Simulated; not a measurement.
# P4Sr2B4, PBE: a self-consistent calculation at fixed positions

Program: an electronic-structure code (development build), plane waves with its own PAW datasets. The cell is a known structure type with other elements put in, then strained and with its atoms displaced. It was generated, and needn't be a real material.

## Input

Lengths are in Å, energies in eV and positions fractional. Keys for the starting density, mixing and convergence are left out.

```yaml
crystal:
  lattice:
    - [-0.344564, 5.119703, 3.236576]
    - [0.255971, -5.109914, 3.221213]
    - [5.442501, -0.34583, -3.307827]
  atoms:
    - { symbol: P, position: [0.36609, 0.401086, 0.779534] }
    - { symbol: P, position: [0.625779, 0.613018, 0.260044] }
    - { symbol: P, position: [0.370326, 0.891937, 0.738056] }
    - { symbol: P, position: [0.109896, 0.572492, 0.240739] }
    - { symbol: Sr, position: [0.000911, 0.006898, 0.025976] }
    - { symbol: Sr, position: [0.734808, 0.200649, 0.490691] }
    - { symbol: B, position: [0.32988, 0.676196, 0.994345] }
    - { symbol: B, position: [0.603995, 0.283479, 0.965424] }
    - { symbol: B, position: [0.432047, 0.565029, 0.51051] }
    - { symbol: B, position: [0.022631, 0.917654, 0.492597] }
kpoints:
  mp_grid: { grid: [4, 4, 4], shift: [0.0, 0.0, 0.5] }
magnetization:
  spin_polarized: false
scf:
  occupations: { method: fermi_dirac }
  lower_state_search: "off"
hamiltonian:
  pseudopotentials: { kind: paw }
  xc: pbe
basis:
  ecutwfc: 420
```

## Result

- Free energy: -10731.5536 eV per cell, -1073.1554 eV per atom (its zero depends on the PAW datasets)
- Energy extrapolated to zero smearing: -10731.4812 eV per cell
- Valence electrons: 52
- k-points at the start of the run: 32
- Spin: not polarised

Electrons near each atom are the smooth valence density's integral over a sphere (radii in Å: P 1.39, Sr 1.40, B 1.15). The spheres may overlap, only waves up to 11 Å⁻¹ are summed, and the values aren't ionic charges.

| Atom | Electrons |
|---|---|
| P 1 | 4.76 |
| P 2 | 4.71 |
| P 3 | 4.62 |
| P 4 | 4.44 |
| Sr 5 | 8.01 |
| Sr 6 | 8.03 |
| B 7 | 2.59 |
| B 8 | 2.76 |
| B 9 | 2.55 |
| B 10 | 2.62 |

Long-wave Fourier components of the smooth valence density, as its integral over the cell times exp(-iG·r), in electrons:

| h k l | d, Å | Re | Im |
|---|---|---|---|
| 0 0 1 | 5.367 | 0.22 | -1.08 |
| 1 -1 0 | 5.086 | 1.28 | 2.75 |
| 1 0 -1 | 5.045 | -0.81 | -0.40 |
| 0 1 0 | 4.942 | 1.91 | -1.32 |
| 0 1 -1 | 4.780 | -0.79 | -0.24 |
| 1 0 0 | 4.695 | -0.58 | 0.35 |
| 1 -1 -1 | 3.938 | 6.89 | -0.28 |
| 1 -1 1 | 3.486 | 7.09 | -1.97 |
| 1 1 -1 | 3.228 | 0.26 | -1.04 |
| 1 0 -2 | 3.121 | 5.72 | 8.48 |
| 0 1 1 | 3.049 | 3.76 | 4.47 |
| 2 -1 -1 | 2.986 | 4.40 | 5.48 |
| 1 -2 0 | 2.964 | 2.24 | -5.26 |
| 0 1 -2 | 2.936 | 6.11 | -3.42 |

This state isn't known to be the ground state.
